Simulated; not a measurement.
# Mg16Si8Br, PBE: a self-consistent calculation at fixed positions

Program: an electronic-structure code (development build), plane waves with its own PAW datasets. The cell is a crystal's, with a point defect. It was generated, and needn't be a real material.

## Input

Lengths are in Å, energies in eV and positions fractional. Keys for the starting density, mixing and convergence are left out.

```yaml
crystal:
  lattice:
    - [-0.079771, 6.713254, 6.442446]
    - [6.585475, -0.076068, 6.438743]
    - [6.416545, 6.540622, 0.092861]
  atoms:
    - { symbol: Mg, position: [0.128609, 0.114388, 0.134697] }
    - { symbol: Mg, position: [0.119689, 0.128136, 0.616809] }
    - { symbol: Mg, position: [0.127839, 0.636943, 0.11575] }
    - { symbol: Mg, position: [0.118468, 0.624968, 0.628228] }
    - { symbol: Mg, position: [0.617089, 0.123648, 0.126722] }
    - { symbol: Mg, position: [0.62217, 0.129755, 0.620263] }
    - { symbol: Mg, position: [0.632175, 0.630312, 0.116413] }
    - { symbol: Mg, position: [0.616746, 0.630624, 0.637094] }
    - { symbol: Mg, position: [0.373501, 0.381441, 0.377839] }
    - { symbol: Mg, position: [0.366159, 0.379597, 0.880906] }
    - { symbol: Mg, position: [0.387458, 0.86578, 0.372741] }
    - { symbol: Mg, position: [0.3791, 0.866728, 0.89437] }
    - { symbol: Mg, position: [0.878617, 0.373431, 0.376002] }
    - { symbol: Mg, position: [0.879142, 0.376471, 0.865434] }
    - { symbol: Mg, position: [0.881019, 0.886561, 0.371786] }
    - { symbol: Mg, position: [0.873663, 0.879197, 0.868176] }
    - { symbol: Si, position: [0.011254, 0.992264, 0.989383] }
    - { symbol: Si, position: [0.00017, 0.996163, 0.501652] }
    - { symbol: Si, position: [0.997752, 0.497556, 0.992976] }
    - { symbol: Si, position: [0.99663, 0.488263, 0.512217] }
    - { symbol: Si, position: [0.488516, 0.021374, 0.987483] }
    - { symbol: Si, position: [0.499611, 0.001351, 0.491559] }
    - { symbol: Si, position: [0.490795, 0.509062, 0.994073] }
    - { symbol: Si, position: [0.50934, 0.500915, 0.510602] }
    - { symbol: Br, position: [0.265341, 0.713959, 0.198599] }
kpoints:
  mp_grid: { grid: [3, 3, 3], shift: [0.5, 0.5, 0.0] }
magnetization:
  spin_polarized: false
scf:
  occupations: { method: fermi_dirac }
  lower_state_search: "off"
hamiltonian:
  pseudopotentials: { kind: paw }
  xc: pbe
basis:
  ecutwfc: 420
```

## Result

- Free energy: -38651.0776 eV per cell, -1546.0431 eV per atom (its zero depends on the PAW datasets)
- Energy extrapolated to zero smearing: -38650.9941 eV per cell
- Valence electrons: 199
- k-points at the start of the run: 14
- Spin: not polarised

Electrons near each atom are the smooth valence density's integral over a sphere (radii in Å: Mg 1.40, Si 1.40, Br 1.40). The spheres may overlap, only waves up to 11 Å⁻¹ are summed, and the values aren't ionic charges.

| Atom | Electrons |
|---|---|
| Mg 1 | 8.90 |
| Mg 2 | 8.88 |
| Mg 3 | 9.15 |
| Mg 4 | 8.88 |
| Mg 5 | 8.85 |
| Mg 6 | 8.86 |
| Mg 7 | 8.85 |
| Mg 8 | 8.90 |
| Mg 9 | 8.90 |
| Mg 10 | 8.90 |
| Mg 11 | 8.87 |
| Mg 12 | 9.16 |
| Mg 13 | 8.85 |
| Mg 14 | 8.89 |
| Mg 15 | 8.87 |
| Mg 16 | 8.86 |
| Si 17 | 3.24 |
| Si 18 | 3.28 |
| Si 19 | 3.23 |
| Si 20 | 3.26 |
| Si 21 | 3.28 |
| Si 22 | 3.21 |
| Si 23 | 3.31 |
| Si 24 | 3.23 |
| Br 25 | 6.43 |

Long-wave Fourier components of the smooth valence density, as its integral over the cell times exp(-iG·r), in electrons:

| h k l | d, Å | Re | Im |
|---|---|---|---|
| 1 0 0 | 7.634 | -0.51 | -6.89 |
| 0 1 0 | 7.630 | -0.79 | 7.13 |
| 1 1 1 | 7.519 | 1.18 | -5.92 |
| 0 0 1 | 7.375 | 2.62 | -4.67 |
| 1 0 1 | 6.661 | -8.85 | -1.86 |
| 0 1 1 | 6.537 | 4.51 | 2.68 |
| 1 1 0 | 6.393 | 6.49 | 0.27 |
| 1 -1 0 | 4.756 | -4.65 | 3.55 |
| 2 1 1 | 4.648 | -4.55 | -3.34 |
| 1 2 1 | 4.603 | 3.70 | 3.19 |
| 1 1 2 | 4.580 | -3.44 | -2.77 |
| 0 1 -1 | 4.578 | -4.79 | 7.19 |
| 1 0 -1 | 4.538 | 4.29 | -4.62 |
| 2 0 1 | 4.048 | -3.56 | 5.82 |

This state isn't known to be the ground state.
